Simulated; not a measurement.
# ErCo2, r2SCAN: a self-consistent calculation at fixed positions

Program: an electronic-structure code (development build), plane waves with its own PAW datasets. The cell is a crystal's, with a point defect. It was generated, and needn't be a real material.

## Input

Lengths are in Å, energies in eV and positions fractional. Keys for the starting density, mixing and convergence are left out.

```yaml
crystal:
  lattice:
    - [3.846654, -0.076857, -0.025362]
    - [-0.076857, 3.85913, -0.056811]
    - [-0.025362, -0.056811, 3.790772]
  atoms:
    - { symbol: Er, position: [0.040131, 0.971503, 0.952117] }
    - { symbol: Co, position: [0.57858, 0.024779, 0.486918] }
    - { symbol: Co, position: [0.516901, 0.470237, 0.986679] }
kpoints:
  mp_grid: { grid: [5, 5, 5], shift: [0.0, 0.5, 0.0] }
magnetization:
  spin_polarized: false
scf:
  occupations: { method: fermi_dirac }
  lower_state_search: standard
hamiltonian:
  pseudopotentials: { kind: paw }
  xc: r2scan
basis:
  ecutwfc: 500
```

## Result

- Free energy: -22356.7389 eV per cell, -7452.2463 eV per atom (its zero depends on the PAW datasets)
- Energy extrapolated to zero smearing: -22356.4943 eV per cell
- Valence electrons: 56
- k-points at the start of the run: 63
- Spin: not polarised

Electrons near each atom are the smooth valence density's integral over a sphere (radii in Å: Er 1.40, Co 1.39). The spheres may overlap, only waves up to 11 Å⁻¹ are summed, and the values aren't ionic charges.

| Atom | Electrons |
|---|---|
| Er 1 | 20.21 |
| Co 2 | 16.58 |
| Co 3 | 16.54 |

Long-wave Fourier components of the smooth valence density, as its integral over the cell times exp(-iG·r), in electrons:

| h k l | d, Å | Re | Im |
|---|---|---|---|
| 0 1 0 | 3.856 | 16.5 | -1.84 |
| 1 0 0 | 3.844 | -10.2 | 4.00 |
| 0 0 1 | 3.789 | 15.8 | 4.94 |
| 1 -1 0 | 2.779 | 12.6 | -5.22 |
| 0 1 -1 | 2.744 | -10.0 | -0.10 |
| 1 0 -1 | 2.718 | 9.78 | -11.3 |
| 1 0 1 | 2.680 | 12.3 | -3.83 |
| 1 1 0 | 2.669 | 15.6 | 7.14 |
| 0 1 1 | 2.663 | -11.2 | 3.89 |
| 1 -1 1 | 2.253 | 32.0 | -6.37 |
| 1 -1 -1 | 2.229 | 27.8 | -15.8 |
| 1 1 -1 | 2.214 | 28.8 | -11.1 |
| 1 1 1 | 2.151 | 29.4 | -1.30 |
| 0 2 0 | 1.928 | 26.8 | 3.98 |

This state isn't known to be the ground state.
